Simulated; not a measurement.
# W2Sn4, PBE: a self-consistent calculation at fixed positions

Program: an electronic-structure code (development build), plane waves with its own PAW datasets. The cell is a known structure type with other elements put in, at an estimated volume. It was generated, and needn't be a real material.

## Input

Lengths are in Å, energies in eV and positions fractional. Keys for the starting density, mixing and convergence are left out.

```yaml
crystal:
  lattice:
    - [3.266558, 0.0, 0.0]
    - [-1.633279, 2.828927, 0.0]
    - [0.0, 0.0, 12.899023]
  atoms:
    - { symbol: W, position: [0.33333, 0.66667, 0.25] }
    - { symbol: W, position: [0.66666, 0.33333, 0.75] }
    - { symbol: Sn, position: [0.33333, 0.66667, 0.6211] }
    - { symbol: Sn, position: [0.66666, 0.33333, 0.1211] }
    - { symbol: Sn, position: [0.33333, 0.66667, 0.8789] }
    - { symbol: Sn, position: [0.66667, 0.33334, 0.3789] }
kpoints:
  mp_grid: { grid: [6, 6, 2], shift: [0.0, 0.0, 0.5] }
magnetization:
  spin_polarized: false
scf:
  occupations: { method: cold, width: 0.2961 }
  lower_state_search: "off"
hamiltonian:
  pseudopotentials: { kind: paw }
  xc: pbe
basis:
  ecutwfc: 420
```

## Result

- Free energy: -44857.3810 eV per cell, -7476.2302 eV per atom (its zero depends on the PAW datasets)
- Energy extrapolated to zero smearing: -44857.3881 eV per cell
- Valence electrons: 84
- k-points at the start of the run: 7
- Spin: not polarised

Electrons near each atom are the smooth valence density's integral over a sphere (radii in Å: W 1.40, Sn 1.40). The spheres may overlap, only waves up to 11 Å⁻¹ are summed, and the values aren't ionic charges.

| Atom | Electrons |
|---|---|
| W 1 | 13.12 |
| W 2 | 13.12 |
| Sn 3 | 12.70 |
| Sn 4 | 12.70 |
| Sn 5 | 12.70 |
| Sn 6 | 12.70 |

Long-wave Fourier components of the smooth valence density, as its integral over the cell times exp(-iG·r), in electrons:

| h k l | d, Å | Re | Im |
|---|---|---|---|
| 0 0 2 | 6.449 | -21.8 | 0.00 |
| 0 0 4 | 3.225 | -18.6 | 0.00 |
| 0 1 0 | 2.829 | -22.5 | 0.00 |
| 1 0 0 | 2.829 | -22.5 | 0.00 |
| 1 -1 0 | 2.829 | -22.5 | 0.00 |
| 1 0 1 | 2.763 | 6.31 | 0.00 |
| 1 0 -1 | 2.763 | -6.31 | 0.00 |
| 1 -1 1 | 2.763 | -6.31 | 0.00 |
| 1 -1 -1 | 2.763 | 6.31 | 0.00 |
| 0 1 1 | 2.763 | -6.31 | 0.00 |
| 0 1 -1 | 2.763 | 6.31 | 0.00 |
| 1 0 2 | 2.591 | 5.43 | 0.00 |
| 1 0 -2 | 2.591 | 5.43 | 0.00 |
| 1 -1 2 | 2.591 | 5.43 | 0.00 |

This state isn't known to be the ground state.
